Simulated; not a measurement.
# Fe2In4S8, a composed functional: a self-consistent calculation at fixed positions

Program: an electronic-structure code (development build), plane waves with its own PAW datasets. The cell is strained, with displaced atoms. It was generated, and needn't be a real material.

## Input

Lengths are in Å, energies in eV and positions fractional. Keys for the starting density, mixing and convergence are left out.

```yaml
crystal:
  lattice:
    - [-0.121056, 5.291229, 5.092643]
    - [4.978196, -0.093269, 5.064855]
    - [5.220173, 5.505419, -0.335246]
  atoms:
    - { symbol: Fe, position: [0.039166, 0.974856, 0.024469] }
    - { symbol: Fe, position: [0.272551, 0.285451, 0.241964] }
    - { symbol: In, position: [0.637138, 0.633743, 0.542812] }
    - { symbol: In, position: [0.185727, 0.608085, 0.607337] }
    - { symbol: In, position: [0.62031, 0.629113, 0.137889] }
    - { symbol: In, position: [0.609174, 0.110477, 0.686448] }
    - { symbol: S, position: [0.387803, 0.408181, 0.339581] }
    - { symbol: S, position: [0.400397, 0.83924, 0.853429] }
    - { symbol: S, position: [0.394448, 0.403133, 0.838218] }
    - { symbol: S, position: [0.846505, 0.374828, 0.885364] }
    - { symbol: S, position: [0.857229, 0.343947, 0.409456] }
    - { symbol: S, position: [0.877369, 0.839349, 0.877395] }
    - { symbol: S, position: [0.418846, 0.870111, 0.347142] }
    - { symbol: S, position: [0.886634, 0.847371, 0.384415] }
kpoints:
  mp_grid: { grid: [3, 3, 3], shift: [0.0, 0.0, 0.0] }
magnetization:
  spin_polarized: false
scf:
  occupations: { method: fermi_dirac }
  lower_state_search: "off"
hamiltonian:
  pseudopotentials: { kind: paw }
  xc: { exchange: { rpbe: 0.27, b88: 0.73 }, correlation: pbe }
basis:
  ecutwfc: 420
```

## Result

- Free energy: -38674.1395 eV per cell, -2762.4385 eV per atom (its zero depends on the PAW datasets)
- Energy extrapolated to zero smearing: -38673.8472 eV per cell
- Valence electrons: 132
- k-points at the start of the run: 14
- Spin: not polarised

Electrons near each atom are the smooth valence density's integral over a sphere (radii in Å: Fe 1.40, In 1.40, S 1.32). The spheres may overlap, only waves up to 11 Å⁻¹ are summed, and the values aren't ionic charges.

| Atom | Electrons |
|---|---|
| Fe 1 | 15.38 |
| Fe 2 | 15.65 |
| In 3 | 11.89 |
| In 4 | 11.53 |
| In 5 | 11.70 |
| In 6 | 11.57 |
| S 7 | 5.72 |
| S 8 | 5.38 |
| S 9 | 5.51 |
| S 10 | 5.19 |
| S 11 | 5.47 |
| S 12 | 5.34 |
| S 13 | 5.59 |
| S 14 | 5.33 |

Long-wave Fourier components of the smooth valence density, as its integral over the cell times exp(-iG·r), in electrons:

| h k l | d, Å | Re | Im |
|---|---|---|---|
| 0 0 1 | 6.402 | -1.89 | -4.44 |
| 1 0 0 | 6.076 | -10.0 | -1.98 |
| 0 1 0 | 6.013 | -6.88 | 6.96 |
| 1 1 1 | 5.879 | -2.88 | 1.25 |
| 1 0 1 | 5.437 | 2.56 | -3.15 |
| 1 1 0 | 5.231 | 3.07 | 3.19 |
| 0 1 1 | 5.150 | 10.1 | 3.04 |
| 0 1 -1 | 3.880 | 23.7 | -7.12 |
| 1 0 -1 | 3.803 | 23.6 | -1.79 |
| 1 1 2 | 3.776 | 25.9 | -19.7 |
| 1 -1 0 | 3.702 | 25.3 | 1.45 |
| 2 1 1 | 3.668 | 23.7 | -12.8 |
| 1 2 1 | 3.550 | 23.3 | -9.20 |
| 1 0 2 | 3.345 | 20.4 | 18.1 |

This state isn't known to be the ground state.
